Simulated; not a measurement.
# Ag4Ge4Y4, LDA: a self-consistent calculation at fixed positions

Program: an electronic-structure code (development build), plane waves with its own PAW datasets. The cell is a known structure type with other elements put in, at an estimated volume. It was generated, and needn't be a real material.

## Input

Lengths are in Å, energies in eV and positions fractional. Keys for the starting density, mixing and convergence are left out.

```yaml
crystal:
  lattice:
    - [7.244618, 0.0, 0.0]
    - [0.0, 4.22457, 0.0]
    - [0.0, 0.0, 8.40388]
  atoms:
    - { symbol: Ag, position: [0.151, 0.25, 0.053] }
    - { symbol: Ag, position: [0.349, 0.75, 0.553] }
    - { symbol: Ag, position: [0.651, 0.25, 0.447] }
    - { symbol: Ag, position: [0.849, 0.75, 0.947] }
    - { symbol: Ge, position: [0.271, 0.25, 0.369] }
    - { symbol: Ge, position: [0.229, 0.75, 0.869] }
    - { symbol: Ge, position: [0.771, 0.25, 0.131] }
    - { symbol: Ge, position: [0.729, 0.75, 0.631] }
    - { symbol: "Y", position: [0.024, 0.25, 0.683] }
    - { symbol: "Y", position: [0.476, 0.75, 0.183] }
    - { symbol: "Y", position: [0.524, 0.25, 0.817] }
    - { symbol: "Y", position: [0.976, 0.75, 0.317] }
kpoints:
  mp_grid: { grid: [3, 4, 2], shift: [0.5, 0.0, 0.0] }
magnetization:
  spin_polarized: false
scf:
  occupations: { method: fermi_dirac, width: 0.0181 }
  lower_state_search: "off"
hamiltonian:
  pseudopotentials: { kind: paw }
  xc: lda
basis:
  ecutwfc: 420
```

## Result

- Free energy: -61685.5306 eV per cell, -5140.4609 eV per atom (its zero depends on the PAW datasets)
- Energy extrapolated to zero smearing: -61685.5302 eV per cell
- Valence electrons: 176
- k-points at the start of the run: 12
- Spin: not polarised

Electrons near each atom are the smooth valence density's integral over a sphere (radii in Å: Ag 1.40, Ge 1.40, Y 1.40). The spheres may overlap, only waves up to 11 Å⁻¹ are summed, and the values aren't ionic charges.

| Atom | Electrons |
|---|---|
| Ag 1 | 18.12 |
| Ag 2 | 18.12 |
| Ag 3 | 18.12 |
| Ag 4 | 18.12 |
| Ge 5 | 13.06 |
| Ge 6 | 13.06 |
| Ge 7 | 13.06 |
| Ge 8 | 13.06 |
| Y 9 | 8.84 |
| Y 10 | 8.84 |
| Y 11 | 8.84 |
| Y 12 | 8.84 |

Long-wave Fourier components of the smooth valence density, as the integral over the cell of the density times exp(-iG·r), in electrons:

| h k l | d, Å | Re | Im |
|---|---|---|---|
| 1 0 1 | 5.487 | 27.4 | 0.00 |
| 1 0 -1 | 5.487 | 27.4 | 0.00 |
| 0 0 2 | 4.202 | 25.4 | 0.00 |
| 0 1 1 | 3.775 | -27.1 | 0.00 |
| 0 1 -1 | 3.775 | 27.1 | 0.00 |
| 1 0 2 | 3.635 | 11.1 | 0.00 |
| 1 0 -2 | 3.635 | -11.1 | 0.00 |
| 2 0 0 | 3.622 | -35.4 | 0.00 |
| 1 1 1 | 3.347 | -12.5 | 0.00 |
| 1 1 -1 | 3.347 | -12.5 | 0.00 |
| 1 -1 1 | 3.347 | 12.5 | 0.00 |
| 1 -1 -1 | 3.347 | 12.5 | 0.00 |
| 2 0 1 | 3.326 | -2.50 | 0.00 |
| 2 0 -1 | 3.326 | 2.50 | 0.00 |

This state isn't known to be the ground state.
